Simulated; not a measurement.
# O6Cr2, PBE: a self-consistent calculation at fixed positions

Program: an electronic-structure code (development build), plane waves with its own PAW datasets. The cell is strained, with displaced atoms. It was generated, and needn't be a real material.

## Input

Lengths are in Å, energies in eV and positions fractional. Keys for the starting density, mixing and convergence are left out.

```yaml
crystal:
  lattice:
    - [2.32704821, 4.15316673, 0.02827754]
    - [2.51649136, -4.25919024, -0.08137406]
    - [0.06367369, -0.07359228, -5.69950699]
  atoms:
    - { symbol: O, position: [0.13781967, 0.44797973, 0.76985029] }
    - { symbol: O, position: [0.450921, 0.1704872, 0.27491724] }
    - { symbol: Cr, position: [0.91705923, 0.11381154, 0.76429526] }
    - { symbol: Cr, position: [0.0748262, 0.88892985, 0.25556129] }
    - { symbol: O, position: [0.89729787, 0.88851415, 0.02042589] }
    - { symbol: O, position: [0.90069635, 0.89470324, 0.49323452] }
    - { symbol: O, position: [0.65425921, 0.200399, 0.74125777] }
    - { symbol: O, position: [0.22064919, 0.67589884, 0.24166085] }
kpoints:
  mp_grid: { grid: [5, 4, 3], shift: [0.5, 0.5, 0.5] }
magnetization:
  spin_polarized: false
scf:
  occupations: { method: fermi_dirac }
  lower_state_search: "off"
hamiltonian:
  pseudopotentials: { kind: paw }
  xc: pbe
basis:
  ecutwfc: 420
```

## Result

- Free energy: -10154.1879 eV per cell, -1269.2735 eV per atom (its zero depends on the PAW datasets)
- Energy extrapolated to zero smearing: -10154.1821 eV per cell
- Valence electrons: 64
- k-points at the start of the run: 30
- Spin: not polarised

Electrons near each atom are the smooth valence density's integral over a sphere (radii in Å: O 0.95, Cr 1.40). The spheres may overlap, only waves up to 11 Å⁻¹ are summed, and the values aren't ionic charges.

| Atom | Electrons |
|---|---|
| O 1 | 5.92 |
| O 2 | 5.61 |
| Cr 3 | 17.16 |
| Cr 4 | 17.90 |
| O 5 | 5.91 |
| O 6 | 5.81 |
| O 7 | 5.77 |
| O 8 | 5.76 |

Long-wave Fourier components of the smooth valence density, as its integral over the cell times exp(-iG·r), in electrons:

| h k l | d, Å | Re | Im |
|---|---|---|---|
| 0 0 1 | 5.697 | 0.39 | -1.16 |
| 0 1 0 | 4.276 | 21.6 | -0.08 |
| 1 -1 0 | 4.202 | 5.38 | -0.60 |
| 1 0 0 | 4.116 | 23.6 | 0.27 |
| 0 1 1 | 3.473 | 18.7 | -3.69 |
| 1 -1 -1 | 3.423 | 24.8 | 4.76 |
| 0 1 -1 | 3.369 | -20.1 | 4.12 |
| 1 0 1 | 3.345 | -13.6 | 3.00 |
| 1 -1 1 | 3.342 | -24.4 | 0.21 |
| 1 0 -1 | 3.327 | 16.8 | -3.05 |
| 0 0 2 | 2.849 | -25.7 | 2.94 |
| 1 -2 0 | 2.472 | 5.83 | -12.4 |
| 1 1 0 | 2.420 | 16.7 | 17.2 |
| 0 1 2 | 2.406 | -1.56 | 9.97 |

This state isn't known to be the ground state.
